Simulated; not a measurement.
# Ti2Sb2SrAs2Cu4, r2SCAN +U: a self-consistent calculation at fixed positions

Program: an electronic-structure code (development build), plane waves with its own PAW datasets. The cell is a stack of two films. It was generated, and needn't be a real material.

## Input

Lengths are in Å, energies in eV and positions fractional. Keys for the starting density, mixing and convergence are left out.

```yaml
crystal:
  lattice:
    - [4.304727, 0.012222, -0.009585]
    - [2.141776, -3.524089, 0.03034]
    - [-0.034237, -0.144909, 14.828023]
  atoms:
    - { symbol: Ti, position: [0.747684, 0.644486, 0.255785], spin: 1.0 }
    - { symbol: Ti, position: [0.745518, 0.671941, 0.06991], spin: 1.0 }
    - { symbol: Sb, position: [0.002187, 0.031163, 0.36323] }
    - { symbol: Sb, position: [0.390864, 0.253266, 0.162348] }
    - { symbol: Sr, position: [0.421875, 0.660708, 0.884729] }
    - { symbol: As, position: [0.693878, 0.009559, 0.767346] }
    - { symbol: As, position: [0.460346, 0.677798, 0.501875] }
    - { symbol: Cu, position: [0.733354, 0.98495, 0.588864], spin: 1.0 }
    - { symbol: Cu, position: [0.413788, 0.681547, 0.678479], spin: 1.0 }
    - { symbol: Cu, position: [0.036049, 0.342236, 0.533196], spin: 1.0 }
    - { symbol: Cu, position: [0.060206, 0.332098, 0.737089], spin: 1.0 }
kpoints:
  mp_grid: { grid: [5, 5, 2], shift: [0.5, 0.0, 0.0] }
magnetization:
  spin_polarized: true
scf:
  occupations: { method: fermi_dirac }
hamiltonian:
  pseudopotentials: { kind: paw }
  xc: r2scan
  hubbard:
    projectors: all-electron-ortho-atomic
    sites: [{ species: Ti, l: d, u_eff: 4.12 }]
basis:
  ecutwfc: 500
```

## Result

- Free energy: -57809.9006 eV per cell, -5255.4455 eV per atom (its zero depends on the PAW datasets)
- Energy extrapolated to zero smearing: -57809.8435 eV per cell
- Valence electrons: 170
- k-points at the start of the run: 26
- Spin: collinear
- Total spin moment of the cell: about 4.5 μB

Electrons near each atom are the smooth valence density's integral over a sphere (radii in Å: Ti 1.40, Sb 1.40, Sr 1.40, As 1.40, Cu 1.40). The spheres may overlap, only waves up to 11 Å⁻¹ are summed, and the values aren't ionic charges. The spin moments are the program's own, from other spheres that don't overlap.

| Atom | Electrons | Spin moment, μB |
|---|---|---|
| Ti 1 | 10.90 | 1.41 |
| Ti 2 | 10.82 | 1.71 |
| Sb 3 | 13.20 | -0.04 |
| Sb 4 | 13.50 | -0.09 |
| Sr 5 | 8.14 | 0.08 |
| As 6 | 14.38 | 0.01 |
| As 7 | 14.31 | 0.01 |
| Cu 8 | 18.55 | 0.00 |
| Cu 9 | 18.57 | 0.01 |
| Cu 10 | 18.82 | 0.00 |
| Cu 11 | 18.73 | 0.01 |

Long-wave Fourier components of the smooth valence density, as its integral over the cell times exp(-iG·r), in electrons:

| h k l | d, Å | Re | Im |
|---|---|---|---|
| 0 0 1 | 14.826 | -41.6 | 30.4 |
| 0 0 2 | 7.413 | -15.4 | -35.8 |
| 0 0 3 | 4.942 | -10.6 | -6.39 |
| 0 0 4 | 3.706 | 18.9 | -12.0 |
| 1 0 0 | 3.685 | -3.11 | 13.5 |
| 1 1 0 | 3.666 | -15.1 | -18.1 |
| 1 0 -1 | 3.588 | -16.1 | 3.34 |
| 1 0 1 | 3.564 | -10.2 | -3.22 |
| 1 1 1 | 3.564 | -9.43 | 14.8 |
| 1 1 -1 | 3.553 | -12.3 | 8.85 |
| 0 1 0 | 3.530 | -3.13 | 4.53 |
| 0 1 1 | 3.449 | -7.58 | 3.45 |
| 0 1 -1 | 3.418 | -6.72 | 0.74 |
| 1 0 -2 | 3.318 | -3.80 | -13.4 |

This state isn't known to be the ground state.
